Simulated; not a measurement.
# CrO2H, a composed functional: a self-consistent calculation at fixed positions

Program: an electronic-structure code (development build), plane waves with its own PAW datasets. The cell is a known structure type with other elements put in, at an estimated volume. It was generated, and needn't be a real material.

## Input

Lengths are in Å, energies in eV and positions fractional. Keys for the starting density, mixing and convergence are left out.

```yaml
crystal:
  lattice:
    - [2.905306, 0.0, 0.0]
    - [-1.452653, 2.516072, 0.0]
    - [-1.452653, 0.838691, 4.531351]
  atoms:
    - { symbol: Cr, position: [0.0, 0.0, 0.0], spin: 3.0 }
    - { symbol: O, position: [0.4051, 0.5949, 0.2153], spin: 0.0 }
    - { symbol: O, position: [0.5949, 0.4051, 0.7847], spin: 0.0 }
    - { symbol: H, position: [0.5, 0.5, 0.5], spin: 0.0 }
kpoints:
  mp_grid: { grid: [4, 4, 2], shift: [0, 0, 0] }
magnetization:
  spin_polarized: true
scf:
  occupations: { method: fermi_dirac }
hamiltonian:
  pseudopotentials: { kind: paw }
  xc: { preset: r2scan0, exx: 0.346 }
basis:
  ecutwfc: 500
```

## Result

The hybrid ran on the mesh above. Its free energy and density were then corrected to a 7×7×4 mesh, by adding the change that an r2SCAN run showed between the two meshes.

- Free energy: -4535.3131 eV per cell, -1133.8283 eV per atom (its zero depends on the PAW datasets)
- Valence electrons: 27
- k-points at the start of the run: 14
- Spin: collinear
- Total spin moment of the cell: about 3.0 μB

Electrons near each atom are the smooth valence density's integral over a sphere (radii in Å: Cr 1.40, O 0.95, H 0.66). The spheres may overlap, only waves up to 11 Å⁻¹ are summed, and the values aren't ionic charges. The spin moments are the program's own, from other spheres that don't overlap.

| Atom | Electrons | Spin moment, μB |
|---|---|---|
| Cr 1 | 14.47 | 2.46 |
| O 2 | 5.92 | 0.01 |
| O 3 | 5.92 | 0.01 |
| H 4 | 0.66 | 0.01 |

Long-wave Fourier components of the smooth valence density, as its integral over the cell times exp(-iG·r), in electrons:

| h k l | d, Å | Re | Im |
|---|---|---|---|
| 0 0 1 | 4.531 | 12.9 | 0.00 |
| 0 1 0 | 2.474 | 1.19 | 0.00 |
| 1 0 0 | 2.474 | 1.19 | 0.00 |
| 1 -1 -1 | 2.474 | 1.19 | 0.00 |
| 0 1 1 | 2.360 | 10.9 | 0.00 |
| 1 0 -1 | 2.360 | 10.9 | 0.00 |
| 1 -1 0 | 2.360 | 10.9 | 0.00 |
| 0 0 2 | 2.266 | 1.32 | 0.00 |
| 0 1 -1 | 2.022 | 2.46 | 0.00 |
| 1 0 1 | 2.022 | 2.46 | 0.00 |
| 1 -1 -2 | 2.022 | 2.46 | 0.00 |
| 0 1 2 | 1.847 | 11.2 | 0.00 |
| 1 0 -2 | 1.847 | 11.2 | 0.00 |
| 1 -1 1 | 1.847 | 11.2 | 0.00 |

This state isn't known to be the ground state. A hybrid can settle in a wrong state on a partly filled d or f shell, so these values are doubtful.
